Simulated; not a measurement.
# ErB2Ni3, a composed functional: a self-consistent calculation at fixed positions

Program: an electronic-structure code (development build), plane waves with its own PAW datasets. The cell is a known structure type with other elements put in, at an estimated volume. It was generated, and needn't be a real material.

## Input

Lengths are in Å, energies in eV and positions fractional. Keys for the starting density, mixing and convergence are left out.

```yaml
crystal:
  lattice:
    - [2.52018925, 4.36509276, 0.0]
    - [-2.52018925, 4.36509276, 0.0]
    - [0.0, 0.0, 3.04476705]
  atoms:
    - { symbol: Er, position: [0.0, 0.0, 0.0] }
    - { symbol: B, position: [0.3333, 0.3334, 0.0] }
    - { symbol: B, position: [0.6666, 0.6667, 0.0] }
    - { symbol: Ni, position: [0.5, 0.5, 0.5] }
    - { symbol: Ni, position: [0.5, 0.0, 0.5] }
    - { symbol: Ni, position: [0.0, 0.5, 0.5] }
kpoints:
  mp_grid: { grid: [3, 3, 4], shift: [0, 0, 0] }
magnetization:
  spin_polarized: false
scf:
  occupations: { method: fermi_dirac, width: 0.0201 }
hamiltonian:
  pseudopotentials: { kind: paw }
  xc:
    exchange: pbe
    correlation: pbe
    exx: { coeff: 0.319, omega: 0.237 }
basis:
  ecutwfc: 420
```

## Result

The hybrid ran on the mesh above. Its free energy and density were then corrected to a 4×4×6 mesh, by adding the change that a PBE run showed between the two meshes.

- Free energy: -29909.0990 eV per cell, -4984.8498 eV per atom (its zero depends on the PAW datasets)
- Valence electrons: 82
- k-points at the start of the run: 12
- Spin: not polarised

Electrons near each atom are the smooth valence density's integral over a sphere (radii in Å: Er 1.40, B 1.15, Ni 1.38). The spheres may overlap, only waves up to 11 Å⁻¹ are summed, and the values aren't ionic charges.

| Atom | Electrons |
|---|---|
| Er 1 | 20.14 |
| B 2 | 2.84 |
| B 3 | 2.84 |
| Ni 4 | 18.28 |
| Ni 5 | 18.28 |
| Ni 6 | 18.28 |

Long-wave Fourier components of the smooth valence density, as its integral over the cell times exp(-iG·r), in electrons:

| h k l | d, Å | Re | Im |
|---|---|---|---|
| 0 1 0 | 4.365 | -0.07 | 0.00 |
| 1 0 0 | 4.365 | -0.07 | 0.00 |
| 1 1 0 | 4.365 | -0.08 | 0.00 |
| 0 0 1 | 3.045 | -23.6 | 0.00 |
| 1 -1 0 | 2.520 | 2.29 | 0.00 |
| 1 2 0 | 2.520 | 2.29 | 0.00 |
| 2 1 0 | 2.520 | 2.29 | 0.00 |
| 0 1 1 | 2.497 | 24.3 | 0.00 |
| 0 1 -1 | 2.497 | 24.3 | 0.00 |
| 1 0 1 | 2.497 | 24.3 | 0.00 |
| 1 0 -1 | 2.497 | 24.3 | 0.00 |
| 1 1 1 | 2.497 | 24.3 | 0.00 |
| 1 1 -1 | 2.497 | 24.3 | 0.00 |
| 0 2 0 | 2.183 | 44.5 | 0.00 |

This state isn't known to be the ground state.
